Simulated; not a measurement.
# La2H6, PBE: a self-consistent calculation at fixed positions

Program: an electronic-structure code (development build), plane waves with its own PAW datasets. The cell is disordered. It was generated, and needn't be a real material.

## Input

Lengths are in Å, energies in eV and positions fractional. Keys for the starting density, mixing and convergence are left out.

```yaml
crystal:
  lattice:
    - [5.941555, 0.730766, 0.347362]
    - [0.867693, 3.974666, -0.127945]
    - [-0.047118, 0.461896, 4.492995]
  atoms:
    - { symbol: La, position: [0.871495, 0.087313, 0.320704] }
    - { symbol: La, position: [0.436018, 0.876144, 0.918868] }
    - { symbol: H, position: [0.100711, 0.675766, 0.828949] }
    - { symbol: H, position: [0.796917, 0.601366, 0.616736] }
    - { symbol: H, position: [0.399017, 0.570618, 0.400391] }
    - { symbol: H, position: [0.593056, 0.669861, 0.42343] }
    - { symbol: H, position: [0.506986, 0.363698, 0.619156] }
    - { symbol: H, position: [0.980903, 0.555642, 0.035744] }
kpoints:
  mp_grid: { grid: [3, 5, 4], shift: [0.0, 0.0, 0.0] }
magnetization:
  spin_polarized: false
scf:
  occupations: { method: fermi_dirac }
  lower_state_search: "off"
hamiltonian:
  pseudopotentials: { kind: paw }
  xc: pbe
basis:
  ecutwfc: 420
```

## Result

- Free energy: -12594.3829 eV per cell, -1574.2979 eV per atom (its zero depends on the PAW datasets)
- Energy extrapolated to zero smearing: -12594.3346 eV per cell
- Valence electrons: 28
- k-points at the start of the run: 31
- Spin: not polarised

Electrons near each atom are the smooth valence density's integral over a sphere (radii in Å: La 1.40, H 0.66). The spheres may overlap, only waves up to 11 Å⁻¹ are summed, and the values aren't ionic charges.

| Atom | Electrons |
|---|---|
| La 1 | 8.21 |
| La 2 | 8.22 |
| H 3 | 0.58 |
| H 4 | 0.62 |
| H 5 | 0.57 |
| H 6 | 0.61 |
| H 7 | 0.64 |
| H 8 | 0.61 |

Long-wave Fourier components of the smooth valence density, as its integral over the cell times exp(-iG·r), in electrons:

| h k l | d, Å | Re | Im |
|---|---|---|---|
| 1 0 0 | 5.659 | -2.27 | 3.13 |
| 0 0 1 | 4.503 | 1.45 | -1.91 |
| 0 1 0 | 3.840 | 5.34 | 3.06 |
| 1 1 0 | 3.805 | 3.21 | -3.25 |
| 1 0 1 | 3.595 | 0.99 | -9.11 |
| 1 0 -1 | 3.457 | -7.04 | 0.78 |
| 1 1 1 | 3.022 | -2.11 | -7.14 |
| 0 1 1 | 2.996 | -1.42 | 1.28 |
| 0 1 -1 | 2.853 | 4.46 | 4.73 |
| 2 0 0 | 2.830 | 3.73 | 6.03 |
| 1 1 -1 | 2.803 | -5.13 | 1.31 |
| 1 -1 0 | 2.784 | -2.36 | 3.73 |
| 2 1 0 | 2.744 | 1.24 | 5.63 |
| 2 0 1 | 2.441 | 3.88 | 1.20 |

This state isn't known to be the ground state.
